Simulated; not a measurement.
# Se2O6Pb2, r2SCAN with spin-orbit coupling: a self-consistent calculation at fixed positions

Program: an electronic-structure code (development build), plane waves with its own PAW datasets. The cell matches entry 1527677 of the Crystallography Open Database, at 1.004 times its volume per atom.

## Input

Lengths are in Å, energies in eV and positions fractional. Keys for the starting density, mixing and convergence are left out.

```yaml
crystal:
  lattice:
    - [4.558224, 0.0, 0.0]
    - [0.0, 5.532555, 0.0]
    - [-1.875331, 0.0, 6.371831]
  atoms:
    - { symbol: Se, position: [0.0859, 0.75, 0.1622] }
    - { symbol: Se, position: [0.9141, 0.25, 0.8378] }
    - { symbol: O, position: [0.7068, 0.75, 0.1267] }
    - { symbol: O, position: [0.2932, 0.25, 0.8733] }
    - { symbol: Pb, position: [0.6389, 0.25, 0.3018] }
    - { symbol: Pb, position: [0.3611, 0.75, 0.6982] }
    - { symbol: O, position: [0.1991, 0.5144, 0.3322] }
    - { symbol: O, position: [0.8009, 0.0144, 0.6678] }
    - { symbol: O, position: [0.8009, 0.4856, 0.6678] }
    - { symbol: O, position: [0.1991, 0.9856, 0.3322] }
kpoints:
  mp_grid: { grid: [4, 3, 3], shift: [0.0, 0.0, 0.0] }
magnetization:
  noncollinear: true
  spin_orbit: true
scf:
  occupations: { method: fermi_dirac }
hamiltonian:
  pseudopotentials: { kind: paw_fr }
  xc: r2scan
total_charge: -2
basis:
  ecutwfc: 500
```

## Result

- Free energy: -38110.2077 eV per cell, -3811.0208 eV per atom (its zero depends on the PAW datasets)
- Energy extrapolated to zero smearing: -38110.1256 eV per cell
- Valence electrons: 98
- k-points at the start of the run: 14
- Spin: spinor wavefunctions, with every site's spin moment under 0.01 μB

Electrons near each atom are the smooth valence density's integral over a sphere (radii in Å: Se 1.40, O 0.95, Pb 1.40). The spheres may overlap, only waves up to 11 Å⁻¹ are summed, and the values aren't ionic charges.

| Atom | Electrons |
|---|---|
| Se 1 | 17.05 |
| Se 2 | 17.05 |
| O 3 | 5.80 |
| O 4 | 5.80 |
| Pb 5 | 12.00 |
| Pb 6 | 12.00 |
| O 7 | 5.80 |
| O 8 | 5.80 |
| O 9 | 5.80 |
| O 10 | 5.80 |

Long-wave Fourier components of the smooth valence density, as its integral over the cell times exp(-iG·r), in electrons:

| h k l | d, Å | Re | Im |
|---|---|---|---|
| 0 0 1 | 6.372 | 4.21 | 0.00 |
| 1 0 0 | 4.373 | 12.9 | 0.00 |
| 1 0 -1 | 4.201 | 16.9 | 0.00 |
| 0 1 1 | 4.178 | 11.9 | 0.00 |
| 0 1 -1 | 4.178 | -11.9 | 0.00 |
| 1 1 0 | 3.431 | 17.2 | 0.00 |
| 1 -1 0 | 3.431 | -17.2 | 0.00 |
| 1 1 -1 | 3.346 | -30.3 | 0.00 |
| 1 -1 -1 | 3.346 | 30.3 | 0.00 |
| 1 0 1 | 3.208 | 1.61 | 0.00 |
| 0 0 2 | 3.186 | -32.1 | 0.00 |
| 1 0 -2 | 3.011 | -9.75 | 0.00 |
| 1 1 1 | 2.775 | 17.6 | 0.00 |
| 1 -1 1 | 2.775 | -17.6 | 0.00 |

This state isn't known to be the ground state.
